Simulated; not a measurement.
# F5Be2RbCl, ωPBEh: a self-consistent calculation at fixed positions

Program: an electronic-structure code (development build), plane waves with its own PAW datasets. The cell is a crystal's, with a point defect. It was generated, and needn't be a real material.

## Input

Lengths are in Å, energies in eV and positions fractional. Keys for the starting density, mixing and convergence are left out.

```yaml
crystal:
  lattice:
    - [4.313706, 2.450043, -0.139314]
    - [4.386614, -2.505757, 0.035577]
    - [0.196236, 0.191704, -6.694642]
  atoms:
    - { symbol: F, position: [0.313083, 0.323487, 0.2087] }
    - { symbol: F, position: [0.602086, 0.890652, 0.484783] }
    - { symbol: Be, position: [0.696737, 0.593192, 0.585729] }
    - { symbol: F, position: [0.65675, 0.689501, 0.833593] }
    - { symbol: F, position: [0.048794, 0.373235, 0.527075] }
    - { symbol: Be, position: [0.392072, 0.236483, 0.419097] }
    - { symbol: F, position: [0.499047, 0.4693, 0.54675] }
    - { symbol: Rb, position: [0.968925, 0.020237, 0.003287] }
    - { symbol: Cl, position: [0.106939, 0.881457, 0.493318] }
kpoints:
  mp_grid: { grid: [3, 3, 2], shift: [0, 0, 0] }
magnetization:
  spin_polarized: false
scf:
  occupations: { method: fermi_dirac }
hamiltonian:
  pseudopotentials: { kind: paw }
  xc: wpbeh
total_charge: -1
basis:
  ecutwfc: 420
```

## Result

The hybrid ran on the mesh above. Its free energy and density were then corrected to a 4×4×3 mesh, by adding the change that a PBE run showed between the two meshes.

- Free energy: -8583.1130 eV per cell, -953.6792 eV per atom (its zero depends on the PAW datasets)
- Valence electrons: 56
- k-points at the start of the run: 10
- Spin: not polarised

Electrons near each atom are the smooth valence density's integral over a sphere (radii in Å: F 0.96, Be 1.31, Rb 1.40, Cl 1.28). The spheres may overlap, only waves up to 11 Å⁻¹ are summed, and the values aren't ionic charges.

| Atom | Electrons |
|---|---|
| F 1 | 6.81 |
| F 2 | 6.90 |
| Be 3 | 6.18 |
| F 4 | 6.76 |
| F 5 | 6.89 |
| Be 6 | 4.92 |
| F 7 | 6.92 |
| Rb 8 | 7.46 |
| Cl 9 | 6.50 |

Long-wave Fourier components of the smooth valence density, as its integral over the cell times exp(-iG·r), in electrons:

| h k l | d, Å | Re | Im |
|---|---|---|---|
| 0 0 1 | 6.681 | -16.1 | 1.41 |
| 1 1 0 | 4.346 | -3.10 | -1.91 |
| 0 1 0 | 4.344 | -1.76 | 1.00 |
| 1 0 0 | 4.258 | -2.30 | -0.52 |
| 1 0 1 | 3.721 | -5.27 | 1.94 |
| 1 1 1 | 3.716 | 13.5 | 2.80 |
| 0 1 -1 | 3.702 | 14.7 | 2.27 |
| 0 1 1 | 3.584 | -3.62 | -3.23 |
| 1 1 -1 | 3.574 | -5.53 | -1.28 |
| 1 0 -1 | 3.473 | 14.0 | 3.90 |
| 0 0 2 | 3.340 | 17.4 | -1.72 |
| 1 0 2 | 2.731 | -1.44 | 1.46 |
| 1 1 2 | 2.704 | 10.8 | -5.77 |
| 0 1 -2 | 2.694 | 13.7 | -2.53 |

This state isn't known to be the ground state.
